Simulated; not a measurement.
# O6Ti2Au2, PBE +U: a self-consistent calculation at fixed positions

Program: an electronic-structure code (development build), plane waves with its own PAW datasets. The cell is a known structure type with other elements put in, at an estimated volume. It was generated, and needn't be a real material.

## Input

Lengths are in Å, energies in eV and positions fractional. Keys for the starting density, mixing and convergence are left out.

```yaml
crystal:
  lattice:
    - [2.41104932, -4.64840442, 0.0]
    - [0.0, 2.94948352, -4.32681583]
    - [3.27544626, 4.64840442, 0.0]
  atoms:
    - { symbol: O, position: [0.49, 0.72, 0.64] }
    - { symbol: O, position: [0.28, 0.13, 0.64] }
    - { symbol: O, position: [0.87, 0.51, 0.64] }
    - { symbol: O, position: [0.51, 0.28, 0.36] }
    - { symbol: O, position: [0.72, 0.87, 0.36] }
    - { symbol: O, position: [0.13, 0.49, 0.36] }
    - { symbol: Ti, position: [0.151, 0.849, 0.453] }
    - { symbol: Ti, position: [0.849, 0.151, 0.547] }
    - { symbol: Au, position: [0.35, 0.65, 0.05] }
    - { symbol: Au, position: [0.65, 0.35, 0.95] }
kpoints:
  mp_grid: { grid: [4, 4, 4], shift: [0.0, 0.0, 0.5] }
magnetization:
  spin_polarized: true
scf:
  occupations: { method: fermi_dirac }
hamiltonian:
  pseudopotentials: { kind: paw }
  xc: pbe
  hubbard:
    projectors: all-electron-ortho-atomic
    sites:
      - { species: Ti, l: d, u_eff: 2.58 }
      - { species: O, l: p, u_eff: 6.37 }
    v: [{ species: [Ti, O], l: [d, p], v: 0.81, r_cut: 2.257 }]
basis:
  ecutwfc: 420
```

## Result

- Free energy: -34675.6581 eV per cell, -3467.5658 eV per atom (its zero depends on the PAW datasets)
- Energy extrapolated to zero smearing: -34675.6201 eV per cell
- Valence electrons: 98
- k-points at the start of the run: 32 (the crystal's symmetry wasn't imposed)
- Spin: collinear
- Total spin moment of the cell: about 2.0 μB

Electrons near each atom are the smooth valence density's integral over a sphere (radii in Å: O 0.95, Ti 1.40, Au 1.40). The spheres may overlap, only waves up to 11 Å⁻¹ are summed, and the values aren't ionic charges. The spin moments are the program's own, from other spheres that don't overlap.

| Atom | Electrons | Spin moment, μB |
|---|---|---|
| O 1 | 5.74 | 0.30 |
| O 2 | 5.74 | 0.30 |
| O 3 | 5.74 | 0.30 |
| O 4 | 5.74 | 0.30 |
| O 5 | 5.74 | 0.30 |
| O 6 | 5.74 | 0.30 |
| Ti 7 | 11.83 | -0.12 |
| Ti 8 | 11.83 | -0.12 |
| Au 9 | 17.77 | 0.28 |
| Au 10 | 17.77 | 0.28 |

Long-wave Fourier components of the smooth valence density, as its integral over the cell times exp(-iG·r), in electrons:

| h k l | d, Å | Re | Im |
|---|---|---|---|
| 0 0 1 | 4.816 | -9.31 | 0.00 |
| 1 0 0 | 4.327 | -12.4 | 0.00 |
| 0 1 0 | 4.327 | -12.4 | 0.00 |
| 1 -1 -1 | 4.327 | -12.4 | 0.00 |
| 1 0 -1 | 3.841 | -13.5 | 0.00 |
| 0 1 1 | 3.841 | -13.5 | 0.00 |
| 1 -1 0 | 3.841 | -13.5 | 0.00 |
| 1 0 1 | 2.825 | -23.8 | 0.00 |
| 0 1 -1 | 2.825 | -23.8 | 0.00 |
| 1 -1 -2 | 2.825 | -23.8 | 0.00 |
| 1 1 0 | 2.618 | 22.2 | 0.00 |
| 2 -1 -1 | 2.618 | 22.2 | 0.00 |
| 1 -2 -1 | 2.618 | 22.2 | 0.00 |
| 1 0 -2 | 2.437 | 3.49 | 0.00 |

This state isn't known to be the ground state.
